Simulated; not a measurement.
# Se2Ni2Cl6, a composed functional: a self-consistent calculation at fixed positions

Program: an electronic-structure code (development build), plane waves with its own PAW datasets. The cell is a known structure type with other elements put in, then strained and with its atoms displaced. It was generated, and needn't be a real material.

## Input

Lengths are in Å, energies in eV and positions fractional. Keys for the starting density, mixing and convergence are left out.

```yaml
crystal:
  lattice:
    - [6.899998, -0.091292, -0.06257]
    - [-3.529061, 5.993778, 0.17468]
    - [-0.051864, 0.137247, 5.395145]
  atoms:
    - { symbol: Se, position: [0.363434, 0.672485, 0.746016] }
    - { symbol: Se, position: [0.646947, 0.331858, 0.256211] }
    - { symbol: Ni, position: [0.015835, 0.996772, 0.01778] }
    - { symbol: Ni, position: [0.029881, 0.000183, 0.462761] }
    - { symbol: Cl, position: [0.161822, 0.341369, 0.264583] }
    - { symbol: Cl, position: [0.857197, 0.176928, 0.806381] }
    - { symbol: Cl, position: [0.752958, 0.887392, 0.270521] }
    - { symbol: Cl, position: [0.877607, 0.71601, 0.716984] }
    - { symbol: Cl, position: [0.143785, 0.827933, 0.171456] }
    - { symbol: Cl, position: [0.320735, 0.155804, 0.698715] }
kpoints:
  mp_grid: { grid: [3, 3, 4], shift: [0.5, 0.0, 0.0] }
magnetization:
  spin_polarized: false
scf:
  occupations: { method: fermi_dirac }
  lower_state_search: "off"
hamiltonian:
  pseudopotentials: { kind: paw }
  xc: { exchange: { rpw86: 0.15, pbe: 0.85 }, correlation: lda }
basis:
  ecutwfc: 420
```

## Result

- Free energy: -29370.3291 eV per cell, -2937.0329 eV per atom (its zero depends on the PAW datasets)
- Energy extrapolated to zero smearing: -29370.0978 eV per cell
- Valence electrons: 110
- k-points at the start of the run: 19
- Spin: not polarised

Electrons near each atom are the smooth valence density's integral over a sphere (radii in Å: Se 1.40, Ni 1.38, Cl 1.28). The spheres may overlap, only waves up to 11 Å⁻¹ are summed, and the values aren't ionic charges.

| Atom | Electrons |
|---|---|
| Se 1 | 14.47 |
| Se 2 | 14.46 |
| Ni 3 | 18.33 |
| Ni 4 | 18.48 |
| Cl 5 | 6.18 |
| Cl 6 | 6.15 |
| Cl 7 | 6.56 |
| Cl 8 | 6.27 |
| Cl 9 | 6.43 |
| Cl 10 | 6.24 |

Long-wave Fourier components of the smooth valence density, as its integral over the cell times exp(-iG·r), in electrons:

| h k l | d, Å | Re | Im |
|---|---|---|---|
| 1 -1 0 | 6.033 | 29.4 | -5.20 |
| 0 1 0 | 5.941 | 27.9 | 0.11 |
| 1 0 0 | 5.899 | 26.8 | -4.47 |
| 0 0 1 | 5.390 | -0.14 | -5.54 |
| 1 -1 -1 | 4.103 | 13.8 | 7.18 |
| 0 1 1 | 4.093 | -14.5 | -3.13 |
| 1 0 1 | 3.998 | 16.5 | -5.68 |
| 1 0 -1 | 3.961 | -10.4 | 7.76 |
| 1 -1 1 | 3.941 | -18.9 | -3.53 |
| 0 1 -1 | 3.898 | 17.5 | 5.51 |
| 1 -2 0 | 3.474 | 43.4 | -6.70 |
| 2 -1 0 | 3.449 | 42.6 | -7.70 |
| 1 1 0 | 3.397 | 45.0 | -0.13 |
| 2 -2 0 | 3.017 | 0.02 | -7.69 |

This state isn't known to be the ground state.
